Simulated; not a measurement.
# Si2Co2Tb, r2SCAN: a self-consistent calculation at fixed positions

Program: an electronic-structure code (development build), plane waves with its own PAW datasets. The cell is a slab in vacuum. It was generated, and needn't be a real material.

## Input

Lengths are in Å, energies in eV and positions fractional. Keys for the starting density, mixing and convergence are left out.

```yaml
crystal:
  lattice:
    - [3.938224, 0.0, 0.0]
    - [-0.016358, -3.946405, 0.0]
    - [0.0, 0.0, 20.75812442]
  atoms:
    - { symbol: Si, position: [0.795266, 0.80821, 0.59052177] }
    - { symbol: Si, position: [0.812686, 0.808986, 0.47291239] }
    - { symbol: Co, position: [0.319179, 0.823907, 0.41105845] }
    - { symbol: Co, position: [0.812982, 0.319086, 0.40947823] }
    - { symbol: Tb, position: [0.31707, 0.316421, 0.53074509] }
kpoints:
  mp_grid: { grid: [5, 5, 1], shift: [0.5, 0.5, 0.0] }
magnetization:
  spin_polarized: false
scf:
  occupations: { method: fermi_dirac, width: 0.041 }
hamiltonian:
  pseudopotentials: { kind: paw }
  xc: r2scan
efield:
  axis: 3
  dipole_correction: true
  amplitude: -0.165
basis:
  ecutwfc: 500
```

## Result

- Free energy: -21489.5307 eV per cell, -4297.9061 eV per atom (its zero depends on the PAW datasets)
- Energy extrapolated to zero smearing: -21489.5023 eV per cell
- Valence electrons: 61
- k-points at the start of the run: 13
- Spin: not polarised

Electrons near each atom are the smooth valence density's integral over a sphere (radii in Å: Si 1.40, Co 1.39, Tb 1.40). The spheres may overlap, only waves up to 11 Å⁻¹ are summed, and the values aren't ionic charges.

| Atom | Electrons |
|---|---|
| Si 1 | 3.08 |
| Si 2 | 3.67 |
| Co 3 | 16.42 |
| Co 4 | 16.39 |
| Tb 5 | 16.77 |

Long-wave Fourier components of the smooth valence density, as its integral over the cell times exp(-iG·r), in electrons:

| h k l | d, Å | Re | Im |
|---|---|---|---|
| 0 0 1 | 20.758 | -54.0 | -13.0 |
| 0 0 2 | 10.379 | 35.8 | 21.0 |
| 0 0 3 | 6.919 | -12.7 | -20.9 |
| 0 0 4 | 5.189 | -7.59 | 12.5 |
| 0 0 5 | 4.152 | 19.7 | 1.33 |
| 0 1 0 | 3.946 | -3.84 | -9.21 |
| 1 0 0 | 3.938 | -4.87 | -8.70 |
| 0 1 1 | 3.877 | 5.39 | 8.19 |
| 0 1 -1 | 3.877 | 2.33 | 10.1 |
| 1 0 1 | 3.869 | 6.71 | 8.18 |
| 1 0 -1 | 3.869 | 2.87 | 9.53 |
| 0 1 2 | 3.689 | -7.22 | -6.95 |
| 0 1 -2 | 3.689 | -0.52 | -10.8 |
| 1 0 2 | 3.682 | -8.37 | -7.71 |

This state isn't known to be the ground state.
